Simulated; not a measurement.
# Sr4Pd4In2, PBE: a self-consistent calculation at fixed positions

Program: an electronic-structure code (development build), plane waves with its own PAW datasets. The cell is strained, with displaced atoms. It was generated, and needn't be a real material.

## Input

Lengths are in Å, energies in eV and positions fractional. Keys for the starting density, mixing and convergence are left out.

```yaml
crystal:
  lattice:
    - [0.006891, 5.888193, -0.00435]
    - [5.107275, -2.938109, -0.006111]
    - [1.92737, 0.00806, -7.839985]
  atoms:
    - { symbol: Sr, position: [0.471543, 0.735864, 0.636116] }
    - { symbol: Sr, position: [0.80702, 0.315499, 0.8398] }
    - { symbol: Sr, position: [0.503262, 0.251087, 0.353518] }
    - { symbol: Sr, position: [0.206065, 0.696799, 0.148535] }
    - { symbol: Pd, position: [0.27731, 0.277501, 0.982537] }
    - { symbol: Pd, position: [0.967889, 0.728307, 0.498344] }
    - { symbol: Pd, position: [0.681491, 0.728803, 0.989703] }
    - { symbol: Pd, position: [0.054181, 0.341584, 0.487396] }
    - { symbol: In, position: [0.098872, 0.994478, 0.766718] }
    - { symbol: In, position: [0.885816, 0.036563, 0.257045] }
kpoints:
  mp_grid: { grid: [4, 4, 3], shift: [0.5, 0.5, 0.5] }
magnetization:
  spin_polarized: false
scf:
  occupations: { method: fermi_dirac }
  lower_state_search: "off"
hamiltonian:
  pseudopotentials: { kind: paw }
  xc: pbe
basis:
  ecutwfc: 420
```

## Result

- Free energy: -53268.9156 eV per cell, -5326.8916 eV per atom (its zero depends on the PAW datasets)
- Energy extrapolated to zero smearing: -53268.8384 eV per cell
- Valence electrons: 138
- k-points at the start of the run: 24
- Spin: not polarised

Electrons near each atom are the smooth valence density's integral over a sphere (radii in Å: Sr 1.40, Pd 1.40, In 1.40). The spheres may overlap, only waves up to 11 Å⁻¹ are summed, and the values aren't ionic charges.

| Atom | Electrons |
|---|---|
| Sr 1 | 8.14 |
| Sr 2 | 8.13 |
| Sr 3 | 8.11 |
| Sr 4 | 8.14 |
| Pd 5 | 17.41 |
| Pd 6 | 17.40 |
| Pd 7 | 17.37 |
| Pd 8 | 17.40 |
| In 9 | 11.69 |
| In 10 | 11.64 |

Long-wave Fourier components of the smooth valence density, as its integral over the cell times exp(-iG·r), in electrons:

| h k l | d, Å | Re | Im |
|---|---|---|---|
| 0 0 1 | 7.837 | -0.50 | 1.37 |
| 1 0 0 | 5.068 | 27.2 | -3.77 |
| 1 -1 0 | 5.059 | 26.8 | 6.30 |
| 0 1 0 | 4.961 | -0.45 | 0.61 |
| 0 1 1 | 4.738 | 0.94 | -2.37 |
| 1 0 1 | 4.519 | -22.6 | -0.29 |
| 1 -1 -1 | 4.507 | 19.6 | -0.70 |
| 1 0 -1 | 4.034 | -28.2 | 0.73 |
| 1 -1 1 | 4.034 | 28.8 | 7.35 |
| 0 0 2 | 3.918 | 29.8 | 9.60 |
| 0 1 -1 | 3.799 | 6.35 | -1.35 |
| 0 1 2 | 3.513 | -5.00 | 6.23 |
| 1 0 2 | 3.304 | -2.91 | -0.39 |
| 1 -1 -2 | 3.298 | 5.83 | -4.14 |

This state isn't known to be the ground state.
